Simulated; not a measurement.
# Zn8Si4F20, r2SCAN: a self-consistent calculation at fixed positions

Program: an electronic-structure code (development build), plane waves with its own PAW datasets. The cell is a slab in vacuum. It was generated, and needn't be a real material.

## Input

Lengths are in Å, energies in eV and positions fractional. Keys for the starting density, mixing and convergence are left out.

```yaml
crystal:
  lattice:
    - [8.612964, 0.0, 0.0]
    - [4.303302, 9.697792, 0.0]
    - [0.0, 0.0, 22.66548027]
  atoms:
    - { symbol: Zn, position: [0.071533, 0.279701, 0.38570822] }
    - { symbol: Zn, position: [0.315212, 0.801537, 0.51871593] }
    - { symbol: Zn, position: [0.96682, 0.605032, 0.38539513] }
    - { symbol: Zn, position: [0.214789, 0.153567, 0.52063567] }
    - { symbol: Zn, position: [0.648697, 0.266217, 0.37501963] }
    - { symbol: Zn, position: [0.898696, 0.822323, 0.51967263] }
    - { symbol: Zn, position: [0.406578, 0.617542, 0.39592519] }
    - { symbol: Zn, position: [0.620214, 0.154501, 0.52500305] }
    - { symbol: Si, position: [0.98244, 0.022212, 0.45677206] }
    - { symbol: Si, position: [0.203095, 0.586541, 0.59351067] }
    - { symbol: Si, position: [0.304225, 0.374244, 0.47028399] }
    - { symbol: Si, position: [0.52621, 0.951224, 0.60384019] }
    - { symbol: F, position: [0.174512, 0.010137, 0.48692283] }
    - { symbol: F, position: [0.342693, 0.592478, 0.62498037] }
    - { symbol: F, position: [0.175472, 0.311525, 0.46328905] }
    - { symbol: F, position: [0.444571, 0.842464, 0.58297268] }
    - { symbol: F, position: [0.8386, 0.992797, 0.48704648] }
    - { symbol: F, position: [0.084432, 0.549042, 0.61725701] }
    - { symbol: F, position: [0.473798, 0.331752, 0.4667774] }
    - { symbol: F, position: [0.708342, 0.867298, 0.58892769] }
    - { symbol: F, position: [0.90726, 0.172135, 0.41688703] }
    - { symbol: F, position: [0.132101, 0.734676, 0.56115877] }
    - { symbol: F, position: [0.248776, 0.511057, 0.41911907] }
    - { symbol: F, position: [0.447114, 0.077985, 0.55236139] }
    - { symbol: F, position: [0.470618, 0.713826, 0.45410487] }
    - { symbol: F, position: [0.656878, 0.242238, 0.59481692] }
    - { symbol: F, position: [0.838396, 0.690119, 0.46232125] }
    - { symbol: F, position: [0.046018, 0.257225, 0.59276639] }
    - { symbol: F, position: [0.021153, 0.907676, 0.40353045] }
    - { symbol: F, position: [0.285216, 0.466991, 0.53293091] }
    - { symbol: F, position: [0.535083, 0.932775, 0.39034033] }
    - { symbol: F, position: [0.771709, 0.477161, 0.52739124] }
kpoints:
  mp_grid: { grid: [3, 2, 1], shift: [0.0, 0.5, 0.0] }
magnetization:
  spin_polarized: false
scf:
  occupations: { method: fermi_dirac }
  lower_state_search: "off"
hamiltonian:
  pseudopotentials: { kind: paw }
  xc: r2scan
efield:
  axis: 3
  dipole_correction: true
  amplitude: 0.156
basis:
  ecutwfc: 500
```

## Result

- Free energy: -45339.5295 eV per cell, -1416.8603 eV per atom (its zero depends on the PAW datasets)
- Energy extrapolated to zero smearing: -45339.3708 eV per cell
- Valence electrons: 252
- k-points at the start of the run: 3
- Spin: not polarised

Electrons near each atom are the smooth valence density's integral over a sphere (radii in Å: Zn 1.40, Si 1.40, F 0.96). The spheres may overlap, only waves up to 11 Å⁻¹ are summed, and the values aren't ionic charges.

| Atom | Electrons |
|---|---|
| Zn 1 | 10.97 |
| Zn 2 | 11.24 |
| Zn 3 | 10.86 |
| Zn 4 | 11.48 |
| Zn 5 | 10.88 |
| Zn 6 | 11.40 |
| Zn 7 | 11.11 |
| Zn 8 | 11.25 |
| Si 9 | 6.72 |
| Si 10 | 10.03 |
| Si 11 | 9.13 |
| Si 12 | 6.65 |
| F 13 | 6.83 |
| F 14 | 6.92 |
| F 15 | 6.92 |
| F 16 | 6.84 |
| F 17 | 6.94 |
| F 18 | 6.97 |
| F 19 | 7.03 |
| F 20 | 6.90 |
| F 21 | 6.77 |
| F 22 | 6.86 |
| F 23 | 6.77 |
| F 24 | 6.85 |
| F 25 | 6.71 |
| F 26 | 6.65 |
| F 27 | 6.65 |
| F 28 | 6.60 |
| F 29 | 6.78 |
| F 30 | 6.86 |
| F 31 | 6.57 |
| F 32 | 6.55 |

Long-wave Fourier components of the smooth valence density, as its integral over the cell times exp(-iG·r), in electrons:

| h k l | d, Å | Re | Im |
|---|---|---|---|
| 0 0 1 | 22.666 | -221 | -13.5 |
| 0 0 2 | 11.333 | 143 | 17.6 |
| 0 1 0 | 9.698 | 2.20 | -0.35 |
| 0 1 1 | 8.916 | -15.2 | 6.34 |
| 0 1 -1 | 8.916 | 1.88 | -7.05 |
| 1 0 0 | 7.873 | 3.37 | -24.0 |
| 1 1 0 | 7.871 | 2.10 | 23.8 |
| 0 0 3 | 7.555 | -53.0 | -8.73 |
| 1 0 1 | 7.437 | 2.44 | 13.6 |
| 1 0 -1 | 7.437 | -7.78 | 30.8 |
| 1 1 1 | 7.435 | -5.37 | -26.9 |
| 1 1 -1 | 7.435 | 2.57 | -14.1 |
| 0 1 2 | 7.368 | 28.9 | -10.5 |
| 0 1 -2 | 7.368 | 5.54 | 13.9 |

This state isn't known to be the ground state.
